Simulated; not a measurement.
# La3Mg3Tl3, PBE: a self-consistent calculation at fixed positions

Program: an electronic-structure code (development build), plane waves with its own PAW datasets. The cell is strained, with displaced atoms. It was generated, and needn't be a real material.

## Input

Lengths are in Å, energies in eV and positions fractional. Keys for the starting density, mixing and convergence are left out.

```yaml
crystal:
  lattice:
    - [7.706023, 0.037507, -0.08532]
    - [-3.820529, 6.61942, 0.053735]
    - [-0.052181, 0.007822, 4.771686]
  atoms:
    - { symbol: La, position: [0.472253, 0.016142, 0.00218] }
    - { symbol: La, position: [0.545662, 0.546213, 0.013421] }
    - { symbol: La, position: [0.980965, 0.405549, 0.986573] }
    - { symbol: Mg, position: [0.715141, 0.967496, 0.535545] }
    - { symbol: Mg, position: [0.235449, 0.255728, 0.496918] }
    - { symbol: Mg, position: [0.005004, 0.787793, 0.514244] }
    - { symbol: Tl, position: [0.025601, 0.979488, 0.970299] }
    - { symbol: Tl, position: [0.69629, 0.347107, 0.494606] }
    - { symbol: Tl, position: [0.332111, 0.687277, 0.519088] }
kpoints:
  mp_grid: { grid: [3, 3, 4], shift: [0.0, 0.0, 0.0] }
magnetization:
  spin_polarized: false
scf:
  occupations: { method: fermi_dirac }
  lower_state_search: "off"
hamiltonian:
  pseudopotentials: { kind: paw }
  xc: pbe
basis:
  ecutwfc: 420
```

## Result

- Free energy: -58856.2146 eV per cell, -6539.5794 eV per atom (its zero depends on the PAW datasets)
- Energy extrapolated to zero smearing: -58856.1545 eV per cell
- Valence electrons: 102
- k-points at the start of the run: 19
- Spin: not polarised

Electrons near each atom are the smooth valence density's integral over a sphere (radii in Å: La 1.40, Mg 1.40, Tl 1.40). The spheres may overlap, only waves up to 11 Å⁻¹ are summed, and the values aren't ionic charges.

| Atom | Electrons |
|---|---|
| La 1 | 8.26 |
| La 2 | 8.20 |
| La 3 | 8.22 |
| Mg 4 | 9.03 |
| Mg 5 | 8.91 |
| Mg 6 | 9.00 |
| Tl 7 | 11.46 |
| Tl 8 | 11.53 |
| Tl 9 | 11.53 |

Long-wave Fourier components of the smooth valence density, as its integral over the cell times exp(-iG·r), in electrons:

| h k l | d, Å | Re | Im |
|---|---|---|---|
| 1 0 0 | 6.692 | 1.46 | 0.55 |
| 0 1 0 | 6.638 | 4.20 | 0.98 |
| 1 -1 0 | 6.635 | 0.59 | -0.51 |
| 0 0 1 | 4.771 | -14.0 | 5.08 |
| 1 0 -1 | 3.917 | 3.72 | -2.70 |
| 1 -1 -1 | 3.912 | 6.45 | -2.36 |
| 0 1 1 | 3.880 | 1.11 | 0.06 |
| 0 1 -1 | 3.868 | 5.53 | -6.43 |
| 1 1 0 | 3.854 | 11.7 | 3.40 |
| 1 0 1 | 3.853 | 3.01 | 2.34 |
| 2 -1 0 | 3.852 | 14.7 | -16.2 |
| 1 -1 1 | 3.836 | 2.56 | -1.95 |
| 1 -2 0 | 3.821 | 10.3 | 2.11 |
| 2 0 0 | 3.346 | 3.59 | -5.44 |

This state isn't known to be the ground state.
